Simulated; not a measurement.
# B4Ir4Ca2, a composed functional: a self-consistent calculation at fixed positions

Program: an electronic-structure code (development build), plane waves with its own PAW datasets. The cell matches entry 7209442 of the Crystallography Open Database, at 1.026 times its volume per atom.

## Input

Lengths are in Å, energies in eV and positions fractional. Keys for the starting density, mixing and convergence are left out.

```yaml
crystal:
  lattice:
    - [0.0, 4.667519, 2.963272]
    - [0.0, -4.667519, 2.963272]
    - [5.408715, 0.0, -2.963272]
  atoms:
    - { symbol: B, position: [0.3202, 0.6798, 0.0] }
    - { symbol: B, position: [0.6798, 0.3202, 0.0] }
    - { symbol: B, position: [0.4298, 0.5702, 0.5] }
    - { symbol: B, position: [0.0702, 0.9298, 0.5] }
    - { symbol: Ir, position: [0.371, 0.371, 0.742] }
    - { symbol: Ir, position: [0.629, 0.629, 0.258] }
    - { symbol: Ir, position: [0.379, 0.879, 0.758] }
    - { symbol: Ir, position: [0.121, 0.621, 0.242] }
    - { symbol: Ca, position: [0.0, 0.0, 0.0] }
    - { symbol: Ca, position: [0.75, 0.25, 0.5] }
kpoints:
  mp_grid: { grid: [2, 2, 2], shift: [0, 0, 0] }
magnetization:
  spin_polarized: false
scf:
  occupations: { method: fermi_dirac }
hamiltonian:
  pseudopotentials: { kind: paw }
  xc: { preset: r2scan0, exx: 0.108 }
basis:
  ecutwfc: 500
```

## Result

The hybrid ran on the mesh above. Its free energy and density were then corrected to a 4×4×4 mesh, by adding the change that an r2SCAN run showed between the two meshes.

- Free energy: -52065.4756 eV per cell, -5206.5476 eV per atom (its zero depends on the PAW datasets)
- Valence electrons: 100
- k-points at the start of the run: 5
- Spin: not polarised

Electrons near each atom are the smooth valence density's integral over a sphere (radii in Å: B 1.15, Ir 1.40, Ca 1.40). The spheres may overlap, only waves up to 11 Å⁻¹ are summed, and the values aren't ionic charges.

| Atom | Electrons |
|---|---|
| B 1 | 3.12 |
| B 2 | 3.12 |
| B 3 | 3.12 |
| B 4 | 3.12 |
| Ir 5 | 16.43 |
| Ir 6 | 16.43 |
| Ir 7 | 16.43 |
| Ir 8 | 16.43 |
| Ca 9 | 8.42 |
| Ca 10 | 8.42 |

Long-wave Fourier components of the smooth valence density, as its integral over the cell times exp(-iG·r), in electrons:

| h k l | d, Å | Re | Im |
|---|---|---|---|
| 0 1 0 | 4.541 | -12.8 | 12.8 |
| 0 1 -1 | 4.541 | -12.8 | -12.8 |
| 1 0 0 | 4.541 | -12.8 | -12.8 |
| 1 0 -1 | 4.541 | -12.8 | 12.8 |
| 1 -1 1 | 3.534 | 5.79 | 0.00 |
| 1 -1 -1 | 3.534 | 5.79 | 0.00 |
| 0 1 1 | 2.925 | 19.1 | 19.1 |
| 0 1 -2 | 2.925 | 19.1 | -19.1 |
| 1 0 1 | 2.925 | 19.1 | -19.1 |
| 1 0 -2 | 2.925 | 19.1 | 19.1 |
| 0 0 2 | 2.704 | -20.5 | 0.00 |
| 1 -2 0 | 2.670 | -5.00 | 5.00 |
| 1 -2 1 | 2.670 | -5.00 | -5.00 |
| 2 -1 0 | 2.670 | -5.00 | 5.00 |

This state isn't known to be the ground state.
